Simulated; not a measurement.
# K2LaAlF6, a composed functional: a self-consistent calculation at fixed positions

Program: an electronic-structure code (development build), plane waves with its own PAW datasets. The cell is disordered. It was generated, and needn't be a real material.

## Input

Lengths are in Å, energies in eV and positions fractional. Keys for the starting density, mixing and convergence are left out.

```yaml
crystal:
  lattice:
    - [5.780929, -0.418349, -0.906919]
    - [-0.564329, 5.259859, 0.517785]
    - [-0.125455, -0.076696, 5.409555]
  atoms:
    - { symbol: K, position: [0.038289, 0.696842, 0.074547] }
    - { symbol: K, position: [0.603576, 0.061473, 0.180041] }
    - { symbol: La, position: [0.099261, 0.290941, 0.621154] }
    - { symbol: Al, position: [0.339856, 0.840576, 0.635483] }
    - { symbol: F, position: [0.651753, 0.542257, 0.246668] }
    - { symbol: F, position: [0.612256, 0.719777, 0.87585] }
    - { symbol: F, position: [0.954223, 0.82186, 0.492205] }
    - { symbol: F, position: [0.045453, 0.16617, 0.159095] }
    - { symbol: F, position: [0.634661, 0.119769, 0.705418] }
    - { symbol: F, position: [0.767926, 0.879801, 0.664228] }
kpoints:
  mp_grid: { grid: [3, 4, 4], shift: [0.0, 0.0, 0.0] }
magnetization:
  spin_polarized: false
scf:
  occupations: { method: fermi_dirac }
  lower_state_search: "off"
hamiltonian:
  pseudopotentials: { kind: paw }
  xc: { exchange: rpbe, correlation: lda }
total_charge: 2
basis:
  ecutwfc: 420
```

## Result

- Free energy: -14931.1365 eV per cell, -1493.1136 eV per atom (its zero depends on the PAW datasets)
- Energy extrapolated to zero smearing: -14931.1103 eV per cell
- Valence electrons: 72
- k-points at the start of the run: 26
- Spin: not polarised

Electrons near each atom are the smooth valence density's integral over a sphere (radii in Å: K 1.40, La 1.40, Al 1.40, F 0.96). The spheres may overlap, only waves up to 11 Å⁻¹ are summed, and the values aren't ionic charges.

| Atom | Electrons |
|---|---|
| K 1 | 7.87 |
| K 2 | 7.87 |
| La 3 | 7.91 |
| Al 4 | 1.97 |
| F 5 | 6.59 |
| F 6 | 6.65 |
| F 7 | 6.66 |
| F 8 | 6.67 |
| F 9 | 6.71 |
| F 10 | 6.67 |

Long-wave Fourier components of the smooth valence density, as its integral over the cell times exp(-iG·r), in electrons:

| h k l | d, Å | Re | Im |
|---|---|---|---|
| 1 0 0 | 5.682 | 6.64 | 18.0 |
| 0 0 1 | 5.319 | -0.14 | 0.21 |
| 0 1 0 | 5.211 | 11.1 | 6.54 |
| 1 0 -1 | 4.245 | -2.46 | 3.08 |
| 1 -1 0 | 4.235 | 8.32 | 5.95 |
| 0 1 1 | 3.827 | -6.72 | 7.98 |
| 0 1 -1 | 3.625 | -1.17 | -3.23 |
| 1 -1 -1 | 3.619 | 6.03 | -0.02 |
| 1 0 1 | 3.600 | -7.80 | -4.74 |
| 1 1 0 | 3.538 | -8.46 | 6.69 |
| 1 -1 1 | 3.074 | -14.1 | 0.27 |
| 1 1 -1 | 3.039 | 6.82 | -0.10 |
| 1 1 1 | 2.861 | -6.87 | -13.6 |
| 2 0 0 | 2.841 | 8.90 | -24.8 |

This state isn't known to be the ground state.
